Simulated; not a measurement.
# Cs2Fe4S6, r2SCAN +U: a self-consistent calculation at fixed positions

Program: an electronic-structure code (development build), plane waves with its own PAW datasets. The cell is a slab in vacuum. It was generated, and needn't be a real material.

## Input

Lengths are in Å, energies in eV and positions fractional. Keys for the starting density, mixing and convergence are left out.

```yaml
crystal:
  lattice:
    - [5.554186, 0.0, 0.0]
    - [0.075885, 7.533365, 0.0]
    - [0.0, 0.0, 22.5492337]
  atoms:
    - { symbol: Cs, position: [0.798175, 0.511321, 0.60910711] }
    - { symbol: Cs, position: [0.261075, 0.298654, 0.38860264] }
    - { symbol: Fe, position: [0.01514, 0.800836, 0.45287725], spin: 2.8 }
    - { symbol: Fe, position: [0.533527, 0.01814, 0.54493979], spin: 2.8 }
    - { symbol: Fe, position: [0.033029, 0.011157, 0.54187914], spin: 2.8 }
    - { symbol: Fe, position: [0.522684, 0.792045, 0.45383643], spin: 2.8 }
    - { symbol: S, position: [0.772731, 0.044076, 0.4629224] }
    - { symbol: S, position: [0.285394, 0.760736, 0.53776411] }
    - { symbol: S, position: [0.756273, 0.563313, 0.44616462] }
    - { symbol: S, position: [0.306517, 0.258197, 0.55103933] }
    - { symbol: S, position: [0.254136, 0.822022, 0.37695294] }
    - { symbol: S, position: [0.821183, 0.000167, 0.62304706] }
  symmetry: { detect: false, time_reversal: true }
kpoints:
  mp_grid: { grid: [3, 3, 1], shift: [0.0, 0.0, 0.0] }
magnetization:
  spin_polarized: true
scf:
  occupations: { method: gaussian, width: 0.1155 }
hamiltonian:
  pseudopotentials: { kind: paw }
  xc: r2scan
  hubbard:
    projectors: all-electron-ortho-atomic
    sites: [{ species: Fe, l: d, u_eff: 1.54 }]
efield:
  axis: 3
  dipole_correction: true
basis:
  ecutwfc: 500
```

## Result

- Free energy: -34757.4164 eV per cell, -2896.4514 eV per atom (its zero depends on the PAW datasets)
- Energy extrapolated to zero smearing: -34757.4164 eV per cell
- Valence electrons: 118
- k-points at the start of the run: 5
- Spin: collinear
- Total spin moment of the cell: about 0.0 μB

Electrons near each atom are the smooth valence density's integral over a sphere (radii in Å: Cs 1.40, Fe 1.40, S 1.32). The spheres may overlap, only waves up to 11 Å⁻¹ are summed, and the values aren't ionic charges. The spin moments are the program's own, from other spheres that don't overlap.

| Atom | Electrons | Spin moment, μB |
|---|---|---|
| Cs 1 | 6.68 | 0.00 |
| Cs 2 | 6.68 | 0.00 |
| Fe 3 | 15.73 | -3.27 |
| Fe 4 | 15.63 | 3.31 |
| Fe 5 | 15.68 | -3.31 |
| Fe 6 | 15.74 | 3.27 |
| S 7 | 5.56 | -0.01 |
| S 8 | 5.46 | 0.01 |
| S 9 | 5.43 | 0.03 |
| S 10 | 5.36 | 0.03 |
| S 11 | 5.41 | -0.02 |
| S 12 | 5.36 | -0.05 |

Long-wave Fourier components of the smooth valence density, as its integral over the cell times exp(-iG·r), in electrons:

| h k l | d, Å | Re | Im |
|---|---|---|---|
| 0 0 1 | 22.549 | -106 | -0.78 |
| 0 0 2 | 11.275 | 74.9 | 1.21 |
| 0 1 0 | 7.533 | 37.0 | 24.9 |
| 0 0 3 | 7.516 | -39.0 | -1.15 |
| 0 1 1 | 7.145 | -26.7 | -18.7 |
| 0 1 -1 | 7.145 | -43.8 | -28.8 |
| 0 1 2 | 6.264 | 14.6 | 11.0 |
| 0 1 -2 | 6.264 | 46.8 | 30.1 |
| 0 0 4 | 5.637 | 10.6 | 0.69 |
| 1 0 0 | 5.554 | 1.62 | 0.31 |
| 1 0 1 | 5.393 | -9.52 | 1.13 |
| 1 0 -1 | 5.393 | 7.83 | -2.10 |
| 0 1 3 | 5.321 | -2.49 | -2.74 |
| 0 1 -3 | 5.321 | -46.2 | -29.0 |

This state isn't known to be the ground state.
